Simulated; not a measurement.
# BiRu3, PBE: a self-consistent calculation at fixed positions

Program: an electronic-structure code (development build), plane waves with its own PAW datasets. The cell is a known structure type with other elements put in, at an estimated volume. It was generated, and needn't be a real material.

## Input

Lengths are in Å, energies in eV and positions fractional. Keys for the starting density, mixing and convergence are left out.

```yaml
crystal:
  lattice:
    - [3.963503, 0.0, 0.0]
    - [0.0, 3.963503, 0.0]
    - [0.0, 0.0, 3.963503]
  atoms:
    - { symbol: Bi, position: [0.0, 0.0, 0.0] }
    - { symbol: Ru, position: [0.0, 0.5, 0.5] }
    - { symbol: Ru, position: [0.5, 0.0, 0.5] }
    - { symbol: Ru, position: [0.5, 0.5, 0.0] }
kpoints:
  mp_grid: { grid: [5, 5, 5], shift: [0.0, 0.0, 0.0] }
magnetization:
  spin_polarized: false
scf:
  occupations: { method: fermi_dirac }
  lower_state_search: "off"
hamiltonian:
  pseudopotentials: { kind: paw }
  xc: pbe
basis:
  ecutwfc: 420
```

## Result

- Free energy: -30030.0575 eV per cell, -7507.5144 eV per atom (its zero depends on the PAW datasets)
- Energy extrapolated to zero smearing: -30029.9269 eV per cell
- Valence electrons: 63
- k-points at the start of the run: 10
- Spin: not polarised

Electrons near each atom are the smooth valence density's integral over a sphere (radii in Å: Bi 1.40, Ru 1.40). The spheres may overlap, only waves up to 11 Å⁻¹ are summed, and the values aren't ionic charges.

| Atom | Electrons |
|---|---|
| Bi 1 | 13.20 |
| Ru 2 | 15.27 |
| Ru 3 | 15.27 |
| Ru 4 | 15.27 |

Long-wave Fourier components of the smooth valence density, as its integral over the cell times exp(-iG·r), in electrons:

| h k l | d, Å | Re | Im |
|---|---|---|---|
| 0 0 1 | 3.963 | -1.79 | 0.00 |
| 0 1 0 | 3.963 | -1.79 | 0.00 |
| 1 0 0 | 3.963 | -1.79 | 0.00 |
| 0 1 1 | 2.803 | -1.76 | 0.00 |
| 0 1 -1 | 2.803 | -1.76 | 0.00 |
| 1 0 1 | 2.803 | -1.76 | 0.00 |
| 1 0 -1 | 2.803 | -1.76 | 0.00 |
| 1 1 0 | 2.803 | -1.76 | 0.00 |
| 1 -1 0 | 2.803 | -1.76 | 0.00 |
| 1 1 1 | 2.288 | 26.8 | 0.00 |
| 1 1 -1 | 2.288 | 26.8 | 0.00 |
| 1 -1 1 | 2.288 | 26.8 | 0.00 |
| 1 -1 -1 | 2.288 | 26.8 | 0.00 |
| 0 0 2 | 1.982 | 21.3 | 0.00 |

This state isn't known to be the ground state.
